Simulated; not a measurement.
# WP3Zn4, r2SCAN: a self-consistent calculation at fixed positions

Program: an electronic-structure code (development build), plane waves with its own PAW datasets. The cell is a known structure type with other elements put in, then strained and with its atoms displaced. It was generated, and needn't be a real material.

## Input

Lengths are in Å, energies in eV and positions fractional. Keys for the starting density, mixing and convergence are left out.

```yaml
crystal:
  lattice:
    - [3.819476, -0.004823, -0.016899]
    - [-0.004823, 3.830336, -0.033989]
    - [-0.04274, -0.085965, 9.705676]
  atoms:
    - { symbol: W, position: [0.012044, 0.022135, 0.487995] }
    - { symbol: P, position: [0.503482, 0.522143, 0.27735] }
    - { symbol: P, position: [0.496788, 0.543687, 0.704935] }
    - { symbol: P, position: [0.008983, 0.013621, 0.01028] }
    - { symbol: Zn, position: [0.944228, 0.467403, 0.174704] }
    - { symbol: Zn, position: [0.547605, 0.962162, 0.151642] }
    - { symbol: Zn, position: [0.006267, 0.523189, 0.86189] }
    - { symbol: Zn, position: [0.455114, 0.000769, 0.830048] }
kpoints:
  mp_grid: { grid: [5, 5, 2], shift: [0.5, 0.0, 0.0] }
magnetization:
  spin_polarized: false
scf:
  occupations: { method: fermi_dirac }
  lower_state_search: "off"
hamiltonian:
  pseudopotentials: { kind: paw }
  xc: r2scan
basis:
  ecutwfc: 500
```

## Result

- Free energy: -25969.0270 eV per cell, -3246.1284 eV per atom (its zero depends on the PAW datasets)
- Energy extrapolated to zero smearing: -25968.9320 eV per cell
- Valence electrons: 77
- k-points at the start of the run: 26
- Spin: not polarised

Electrons near each atom are the smooth valence density's integral over a sphere (radii in Å: W 1.40, P 1.39, Zn 1.40). The spheres may overlap, only waves up to 11 Å⁻¹ are summed, and the values aren't ionic charges.

| Atom | Electrons |
|---|---|
| W 1 | 11.69 |
| P 2 | 5.12 |
| P 3 | 4.65 |
| P 4 | 4.95 |
| Zn 5 | 12.03 |
| Zn 6 | 11.95 |
| Zn 7 | 11.60 |
| Zn 8 | 11.70 |

Long-wave Fourier components of the smooth valence density, as its integral over the cell times exp(-iG·r), in electrons:

| h k l | d, Å | Re | Im |
|---|---|---|---|
| 0 0 1 | 9.704 | 14.3 | -2.14 |
| 0 0 2 | 4.852 | -8.80 | 1.24 |
| 0 1 0 | 3.830 | 6.46 | 1.28 |
| 1 0 0 | 3.819 | 6.52 | 2.20 |
| 0 1 -1 | 3.584 | -4.05 | 0.82 |
| 1 0 -1 | 3.565 | -12.0 | 4.00 |
| 1 0 1 | 3.543 | 3.17 | 0.10 |
| 0 1 1 | 3.541 | -6.59 | 3.12 |
| 0 0 3 | 3.235 | -36.4 | 1.08 |
| 0 1 -2 | 3.033 | 11.6 | -0.69 |
| 1 0 -2 | 3.014 | 6.08 | -5.77 |
| 1 0 2 | 2.988 | 20.1 | 2.01 |
| 0 1 2 | 2.981 | 10.5 | -2.63 |
| 1 -1 0 | 2.708 | -19.7 | 0.83 |

This state isn't known to be the ground state.
